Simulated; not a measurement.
# Cr3As3Lu3, PBEsol: a self-consistent calculation at fixed positions

Program: an electronic-structure code (development build), plane waves with its own PAW datasets. The cell is a known structure type with other elements put in, at an estimated volume. It was generated, and needn't be a real material.

## Input

Lengths are in Å, energies in eV and positions fractional. Keys for the starting density, mixing and convergence are left out.

```yaml
crystal:
  lattice:
    - [6.956783, 0.0, 0.0]
    - [-3.478391, 6.024751, 0.0]
    - [0.0, 0.0, 3.575898]
  atoms:
    - { symbol: Cr, position: [0.2536, 0.0, 0.0] }
    - { symbol: Cr, position: [0.7464, 0.7464, 0.0] }
    - { symbol: Cr, position: [0.0, 0.2536, 0.0] }
    - { symbol: As, position: [0.3333, 0.6667, 0.0] }
    - { symbol: As, position: [0.6667, 0.3333, 0.0] }
    - { symbol: Lu, position: [0.5937, 0.0, 0.5] }
    - { symbol: Lu, position: [0.4063, 0.4063, 0.5] }
    - { symbol: Lu, position: [0.0, 0.5937, 0.5] }
    - { symbol: As, position: [0.0, 0.0, 0.5] }
kpoints:
  mp_grid: { grid: [3, 3, 5], shift: [0.0, 0.0, 0.5] }
magnetization:
  spin_polarized: false
scf:
  occupations: { method: fermi_dirac }
  lower_state_search: "off"
hamiltonian:
  pseudopotentials: { kind: paw }
  xc: pbesol
basis:
  ecutwfc: 420
```

## Result

- Free energy: -68326.0460 eV per cell, -7591.7829 eV per atom (its zero depends on the PAW datasets)
- Energy extrapolated to zero smearing: -68325.8281 eV per cell
- Valence electrons: 162
- k-points at the start of the run: 12
- Spin: not polarised

Electrons near each atom are the smooth valence density's integral over a sphere (radii in Å: Cr 1.40, As 1.40, Lu 1.40). The spheres may overlap, only waves up to 11 Å⁻¹ are summed, and the values aren't ionic charges.

| Atom | Electrons |
|---|---|
| Cr 1 | 13.44 |
| Cr 2 | 13.44 |
| Cr 3 | 13.44 |
| As 4 | 14.48 |
| As 5 | 14.48 |
| Lu 6 | 23.15 |
| Lu 7 | 23.15 |
| Lu 8 | 23.15 |
| As 9 | 14.53 |

Long-wave Fourier components of the smooth valence density, as its integral over the cell times exp(-iG·r), in electrons:

| h k l | d, Å | Re | Im |
|---|---|---|---|
| 0 1 0 | 6.025 | -2.89 | 0.00 |
| 1 0 0 | 6.025 | -2.89 | 0.00 |
| 1 -1 0 | 6.025 | -2.91 | 0.00 |
| 0 0 1 | 3.576 | -14.2 | 0.00 |
| 1 1 0 | 3.478 | -1.65 | 16.9 |
| 1 -2 0 | 3.478 | -1.65 | 16.9 |
| 2 -1 0 | 3.478 | -1.65 | -16.9 |
| 0 1 1 | 3.075 | 0.29 | 0.00 |
| 0 1 -1 | 3.075 | 0.29 | 0.00 |
| 1 0 1 | 3.075 | 0.29 | 0.00 |
| 1 0 -1 | 3.075 | 0.29 | 0.00 |
| 1 -1 1 | 3.075 | 0.28 | 0.00 |
| 1 -1 -1 | 3.075 | 0.28 | 0.00 |
| 0 2 0 | 3.012 | 21.0 | 0.00 |

This state isn't known to be the ground state.
